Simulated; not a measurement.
# Te2Ni2, r2SCAN with spin-orbit coupling: a self-consistent calculation at fixed positions

Program: an electronic-structure code (development build), plane waves with its own PAW datasets. The cell is a known structure type with other elements put in, then strained and with its atoms displaced. It was generated, and needn't be a real material.

## Input

Lengths are in Å, energies in eV and positions fractional. Keys for the starting density, mixing and convergence are left out.

```yaml
crystal:
  lattice:
    - [1.939797, 3.361801, -0.000278]
    - [-1.946381, 3.365602, 0.006494]
    - [-0.009606, 0.005091, 5.478991]
  atoms:
    - { symbol: Te, position: [0.301722, 0.312085, 0.294461] }
    - { symbol: Te, position: [0.761452, 0.533488, 0.729776] }
    - { symbol: Ni, position: [0.097127, 0.941309, 0.935411], spin: 2, spin_axis: [-0.00175, 0.00093, 1.0] }
    - { symbol: Ni, position: [0.09856, 0.007604, 0.534389], spin: 2, spin_axis: [-0.00175, 0.00093, 1.0] }
kpoints:
  mp_grid: { grid: [5, 5, 4], shift: [0.0, 0.5, 0.5] }
magnetization:
  noncollinear: true
  spin_orbit: true
scf:
  occupations: { method: cold, width: 0.2964 }
hamiltonian:
  pseudopotentials: { kind: paw_fr }
  xc: r2scan
basis:
  ecutwfc: 500
```

## Result

- Free energy: -25652.0560 eV per cell, -6413.0140 eV per atom (its zero depends on the PAW datasets)
- Energy extrapolated to zero smearing: -25652.0612 eV per cell
- Valence electrons: 68
- k-points at the start of the run: 100
- Spin: spinor wavefunctions, with every site's spin moment under 0.01 μB

Electrons near each atom are the smooth valence density's integral over a sphere (radii in Å: Te 1.40, Ni 1.38). The spheres may overlap, only waves up to 11 Å⁻¹ are summed, and the values aren't ionic charges.

| Atom | Electrons |
|---|---|
| Te 1 | 14.32 |
| Te 2 | 14.63 |
| Ni 3 | 17.95 |
| Ni 4 | 18.73 |

Long-wave Fourier components of the smooth valence density, as the integral over the cell of the density times exp(-iG·r), in electrons:

| h k l | d, Å | Re | Im |
|---|---|---|---|
| 0 0 1 | 5.479 | -6.29 | 10.4 |
| 0 1 0 | 3.368 | 13.9 | -2.97 |
| 1 1 0 | 3.364 | 14.6 | -15.5 |
| 1 0 0 | 3.362 | 20.9 | -16.1 |
| 0 1 1 | 2.874 | -11.2 | 9.56 |
| 1 1 1 | 2.869 | 21.2 | 16.1 |
| 1 0 -1 | 2.868 | 12.5 | -8.35 |
| 1 1 -1 | 2.864 | -13.5 | -6.79 |
| 0 1 -1 | 2.864 | 12.1 | 4.71 |
| 1 0 1 | 2.863 | -12.2 | 11.9 |
| 0 0 2 | 2.740 | 5.09 | 6.47 |
| 0 1 2 | 2.129 | 25.7 | 9.11 |
| 1 1 2 | 2.126 | 16.2 | -3.60 |
| 1 0 -2 | 2.126 | 8.83 | -12.8 |

This state isn't known to be the ground state.
